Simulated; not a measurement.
# Al2SbSe4, PBE: a self-consistent calculation at fixed positions

Program: an electronic-structure code (development build), plane waves with its own PAW datasets. The cell is disordered. It was generated, and needn't be a real material.

## Input

Lengths are in Å, energies in eV and positions fractional. Keys for the starting density, mixing and convergence are left out.

```yaml
crystal:
  lattice:
    - [5.196716, 0.104794, -0.393021]
    - [0.179549, 6.597652, -0.622317]
    - [-0.640021, 0.196757, 5.229658]
  atoms:
    - { symbol: Al, position: [0.038502, 0.827621, 0.317339] }
    - { symbol: Sb, position: [0.483881, 0.005697, 0.115118] }
    - { symbol: Al, position: [0.27984, 0.619125, 0.830104] }
    - { symbol: Se, position: [0.79239, 0.093915, 0.674173] }
    - { symbol: Se, position: [0.743895, 0.586498, 0.59899] }
    - { symbol: Se, position: [0.739148, 0.39875, 0.08421] }
    - { symbol: Se, position: [0.275668, 0.412563, 0.318358] }
kpoints:
  mp_grid: { grid: [4, 3, 4], shift: [0.0, 0.5, 0.5] }
magnetization:
  spin_polarized: false
scf:
  occupations: { method: fermi_dirac }
  lower_state_search: "off"
hamiltonian:
  pseudopotentials: { kind: paw }
  xc: pbe
basis:
  ecutwfc: 420
```

## Result

- Free energy: -29433.7962 eV per cell, -4204.8280 eV per atom (its zero depends on the PAW datasets)
- Energy extrapolated to zero smearing: -29433.7198 eV per cell
- Valence electrons: 85
- k-points at the start of the run: 24
- Spin: not polarised

Electrons near each atom are the smooth valence density's integral over a sphere (radii in Å: Al 1.40, Sb 1.40, Se 1.40). The spheres may overlap, only waves up to 11 Å⁻¹ are summed, and the values aren't ionic charges.

| Atom | Electrons |
|---|---|
| Al 1 | 1.66 |
| Sb 2 | 12.87 |
| Al 3 | 1.69 |
| Se 4 | 14.73 |
| Se 5 | 14.78 |
| Se 6 | 14.76 |
| Se 7 | 14.80 |

Long-wave Fourier components of the smooth valence density, as its integral over the cell times exp(-iG·r), in electrons:

| h k l | d, Å | Re | Im |
|---|---|---|---|
| 0 1 0 | 6.612 | -11.9 | -14.1 |
| 0 0 1 | 5.165 | -2.23 | -7.23 |
| 1 0 0 | 5.108 | -10.8 | 24.0 |
| 0 1 -1 | 4.172 | 14.8 | -16.0 |
| 1 1 0 | 4.130 | -2.31 | 0.08 |
| 1 0 -1 | 4.041 | 13.7 | -12.0 |
| 0 1 1 | 3.975 | -0.19 | 3.67 |
| 1 -1 0 | 3.960 | -6.53 | -1.14 |
| 1 1 -1 | 3.566 | -2.51 | -19.6 |
| 1 -1 -1 | 3.341 | -16.3 | -12.2 |
| 1 0 1 | 3.326 | -29.8 | 9.34 |
| 0 2 0 | 3.306 | 27.4 | -0.43 |
| 1 -1 1 | 2.975 | -20.2 | -6.79 |
| 1 1 1 | 2.966 | 5.68 | 2.87 |

This state isn't known to be the ground state.
